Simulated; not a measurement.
# Hf2TiF4, r2SCAN +U: a self-consistent calculation at fixed positions

Program: an electronic-structure code (development build), plane waves with its own PAW datasets. The cell is a known structure type with other elements put in, at an estimated volume. It was generated, and needn't be a real material.

## Input

Lengths are in Å, energies in eV and positions fractional. Keys for the starting density, mixing and convergence are left out.

```yaml
crystal:
  lattice:
    - [0.0, 3.71298653, 0.0]
    - [3.71298653, 0.0, 0.0]
    - [1.85649377, 1.85649377, -6.02260908]
  atoms:
    - { symbol: Hf, position: [0.355, 0.355, 0.29] }
    - { symbol: Hf, position: [0.645, 0.645, 0.71] }
    - { symbol: Ti, position: [0.0, 0.0, 0.0] }
    - { symbol: F, position: [0.5, 0.0, 0.0] }
    - { symbol: F, position: [0.0, 0.5, 0.0] }
    - { symbol: F, position: [0.152, 0.152, 0.696] }
    - { symbol: F, position: [0.848, 0.848, 0.304] }
kpoints:
  mp_grid: { grid: [5, 5, 3], shift: [0.0, 0.0, 0.0] }
magnetization:
  spin_polarized: false
scf:
  occupations: { method: fermi_dirac }
  lower_state_search: "off"
hamiltonian:
  pseudopotentials: { kind: paw }
  xc: r2scan
  hubbard:
    projectors: all-electron-ortho-atomic
    sites: [{ species: Ti, l: d, u: 4.7, j: 0.67 }]
basis:
  ecutwfc: 500
```

## Result

- Free energy: -37201.0298 eV per cell, -5314.4328 eV per atom (its zero depends on the PAW datasets)
- Energy extrapolated to zero smearing: -37200.9487 eV per cell
- Valence electrons: 92
- k-points at the start of the run: 24
- Spin: not polarised

Electrons near each atom are the smooth valence density's integral over a sphere (radii in Å: Hf 1.40, Ti 1.40, F 0.96). The spheres may overlap, only waves up to 11 Å⁻¹ are summed, and the values aren't ionic charges.

| Atom | Electrons |
|---|---|
| Hf 1 | 23.87 |
| Hf 2 | 23.87 |
| Ti 3 | 13.30 |
| F 4 | 6.93 |
| F 5 | 6.93 |
| F 6 | 6.83 |
| F 7 | 6.83 |

Eigenvalues of the Hubbard occupation matrices (for one spin):

- Ti 3 3d: 0.14 0.18 0.18 0.18 0.67

Long-wave Fourier components of the smooth valence density, as its integral over the cell times exp(-iG·r), in electrons:

| h k l | d, Å | Re | Im |
|---|---|---|---|
| 0 0 1 | 6.023 | 7.36 | 0.00 |
| 0 1 0 | 3.548 | -8.59 | 0.00 |
| 1 0 0 | 3.548 | -8.59 | 0.00 |
| 0 1 1 | 3.548 | -8.59 | 0.00 |
| 1 0 1 | 3.548 | -8.59 | 0.00 |
| 0 0 2 | 3.011 | -20.3 | 0.00 |
| 0 1 2 | 2.726 | 26.8 | 0.00 |
| 0 1 -1 | 2.726 | 26.8 | 0.00 |
| 1 0 2 | 2.726 | 26.8 | 0.00 |
| 1 0 -1 | 2.726 | 26.8 | 0.00 |
| 1 1 1 | 2.626 | 38.1 | 0.00 |
| 1 -1 0 | 2.626 | 38.1 | 0.00 |
| 1 1 0 | 2.407 | -13.5 | 0.00 |
| 1 1 2 | 2.407 | -13.5 | 0.00 |

This state isn't known to be the ground state.
